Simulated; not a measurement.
# Ni15I4, a composed functional: a self-consistent calculation at fixed positions

Program: an electronic-structure code (development build), plane waves with its own PAW datasets. The cell is a crystal's, with a point defect. It was generated, and needn't be a real material.

## Input

Lengths are in Å, energies in eV and positions fractional. Keys for the starting density, mixing and convergence are left out.

```yaml
crystal:
  lattice:
    - [-3.114727, 3.381088, 6.555146]
    - [6.199904, -6.490687, 4.208266]
    - [3.271809, 3.409813, -2.116047]
  atoms:
    - { symbol: Ni, position: [0.214812, 0.512792, 0.588525] }
    - { symbol: Ni, position: [0.205145, 0.996573, 0.60005] }
    - { symbol: Ni, position: [0.685591, 0.743859, 0.560628] }
    - { symbol: Ni, position: [0.685246, 0.256078, 0.598354] }
    - { symbol: Ni, position: [0.114265, 0.248167, 0.806934] }
    - { symbol: Ni, position: [0.099822, 0.748067, 0.798389] }
    - { symbol: Ni, position: [0.607634, 0.024708, 0.820886] }
    - { symbol: Ni, position: [0.589194, 0.503338, 0.801844] }
    - { symbol: Ni, position: [0.278586, 0.243471, 0.36734] }
    - { symbol: Ni, position: [0.809472, 0.005207, 0.426307] }
    - { symbol: Ni, position: [0.79669, 0.489262, 0.392406] }
    - { symbol: Ni, position: [0.396806, 0.483944, 0.185959] }
    - { symbol: Ni, position: [0.417532, 0.992611, 0.203261] }
    - { symbol: Ni, position: [0.89609, 0.252821, 0.188135] }
    - { symbol: Ni, position: [0.888491, 0.757354, 0.184497] }
    - { symbol: I, position: [0.017251, 0.002797, 0.954782] }
    - { symbol: I, position: [0.003073, 0.505167, 0.985973] }
    - { symbol: I, position: [0.481364, 0.739235, 0.989652] }
    - { symbol: I, position: [0.496585, 0.244327, 0.013225] }
kpoints:
  mp_grid: { grid: [3, 2, 4], shift: [0.5, 0.5, 0.5] }
magnetization:
  spin_polarized: false
scf:
  occupations: { method: fermi_dirac }
  lower_state_search: "off"
hamiltonian:
  pseudopotentials: { kind: paw }
  xc: { exchange: r2scan, correlation: pbe }
basis:
  ecutwfc: 500
```

## Result

- Free energy: -117756.7953 eV per cell, -6197.7261 eV per atom (its zero depends on the PAW datasets)
- Energy extrapolated to zero smearing: -117756.1346 eV per cell
- Valence electrons: 338
- k-points at the start of the run: 12
- Spin: not polarised

Electrons near each atom are the smooth valence density's integral over a sphere (radii in Å: Ni 1.38, I 1.40). The spheres may overlap, only waves up to 11 Å⁻¹ are summed, and the values aren't ionic charges.

| Atom | Electrons |
|---|---|
| Ni 1 | 17.10 |
| Ni 2 | 17.12 |
| Ni 3 | 17.03 |
| Ni 4 | 17.09 |
| Ni 5 | 17.16 |
| Ni 6 | 17.14 |
| Ni 7 | 17.14 |
| Ni 8 | 17.12 |
| Ni 9 | 17.13 |
| Ni 10 | 17.09 |
| Ni 11 | 17.11 |
| Ni 12 | 17.14 |
| Ni 13 | 17.13 |
| Ni 14 | 17.10 |
| Ni 15 | 17.07 |
| I 16 | 15.03 |
| I 17 | 14.95 |
| I 18 | 15.01 |
| I 19 | 15.01 |

Long-wave Fourier components of the smooth valence density, as its integral over the cell times exp(-iG·r), in electrons:

| h k l | d, Å | Re | Im |
|---|---|---|---|
| 0 1 0 | 9.379 | -0.70 | -20.5 |
| 1 0 0 | 7.384 | 0.23 | 10.8 |
| 1 -1 0 | 6.680 | 16.4 | -5.82 |
| 1 1 0 | 5.198 | -9.21 | 6.18 |
| 1 0 -1 | 4.835 | -16.0 | -17.7 |
| 0 1 -1 | 4.803 | 10.2 | 3.94 |
| 0 0 1 | 4.740 | 6.49 | 9.04 |
| 0 2 0 | 4.689 | 14.7 | -5.77 |
| 1 1 -1 | 4.522 | 8.40 | -21.5 |
| 1 -2 0 | 4.508 | -15.0 | -16.3 |
| 1 -1 -1 | 4.104 | -11.4 | 10.2 |
| 0 2 -1 | 3.925 | -26.6 | -2.62 |
| 0 1 1 | 3.824 | -11.8 | 9.74 |
| 2 -1 0 | 3.776 | -0.23 | -17.4 |

This state isn't known to be the ground state.
